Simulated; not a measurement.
# Cd4Te4, a composed functional: a self-consistent calculation at fixed positions

Program: an electronic-structure code (development build), plane waves with its own PAW datasets. The cell is strained, with displaced atoms. It was generated, and needn't be a real material.

## Input

Lengths are in Å, energies in eV and positions fractional. Keys for the starting density, mixing and convergence are left out.

```yaml
crystal:
  lattice:
    - [-3.547774, 3.368674, 6.914364]
    - [3.107248, -3.091416, 6.555471]
    - [3.317726, 3.220259, -0.040817]
  atoms:
    - { symbol: Cd, position: [0.983915, 0.008065, 0.01991] }
    - { symbol: Cd, position: [0.981863, 0.517184, 0.523887] }
    - { symbol: Cd, position: [0.470221, 0.031486, 0.472005] }
    - { symbol: Cd, position: [0.490544, 0.49803, 0.99507] }
    - { symbol: Te, position: [0.12236, 0.150119, 0.459336] }
    - { symbol: Te, position: [0.138792, 0.63759, 0.017901] }
    - { symbol: Te, position: [0.659638, 0.104454, 0.989123] }
    - { symbol: Te, position: [0.620328, 0.616233, 0.473653] }
kpoints:
  mp_grid: { grid: [3, 3, 4], shift: [0.0, 0.0, 0.5] }
magnetization:
  spin_polarized: false
scf:
  occupations: { method: fermi_dirac }
  lower_state_search: "off"
hamiltonian:
  pseudopotentials: { kind: paw }
  xc: { exchange: { rpw86: 0.36, rpbe: 0.64 }, correlation: lda }
basis:
  ecutwfc: 420
```

## Result

- Free energy: -61583.8676 eV per cell, -7697.9834 eV per atom (its zero depends on the PAW datasets)
- Energy extrapolated to zero smearing: -61583.8673 eV per cell
- Valence electrons: 144
- k-points at the start of the run: 18
- Spin: not polarised

Electrons near each atom are the smooth valence density's integral over a sphere (radii in Å: Cd 1.40, Te 1.40). The spheres may overlap, only waves up to 11 Å⁻¹ are summed, and the values aren't ionic charges.

| Atom | Electrons |
|---|---|
| Cd 1 | 18.81 |
| Cd 2 | 18.69 |
| Cd 3 | 18.64 |
| Cd 4 | 18.72 |
| Te 5 | 14.22 |
| Te 6 | 14.20 |
| Te 7 | 14.23 |
| Te 8 | 14.18 |

Long-wave Fourier components of the smooth valence density, as its integral over the cell times exp(-iG·r), in electrons:

| h k l | d, Å | Re | Im |
|---|---|---|---|
| 1 0 0 | 7.905 | 1.54 | 0.44 |
| 0 1 0 | 7.363 | -0.51 | -2.65 |
| 1 1 0 | 6.719 | 2.73 | 2.22 |
| 1 -1 0 | 4.625 | 1.94 | -0.38 |
| 0 0 1 | 4.621 | 0.77 | -7.74 |
| 2 1 0 | 4.157 | -2.52 | 3.77 |
| 1 0 -1 | 4.050 | 4.02 | 2.03 |
| 2 0 0 | 3.953 | 54.7 | -30.9 |
| 0 1 1 | 3.940 | 3.21 | -2.74 |
| 1 0 1 | 3.932 | -1.87 | 3.23 |
| 1 2 0 | 3.917 | -5.01 | 6.64 |
| 0 1 -1 | 3.889 | 4.23 | 9.67 |
| 1 1 -1 | 3.836 | 68.6 | 47.1 |
| 1 1 1 | 3.780 | 60.0 | 44.9 |

This state isn't known to be the ground state.
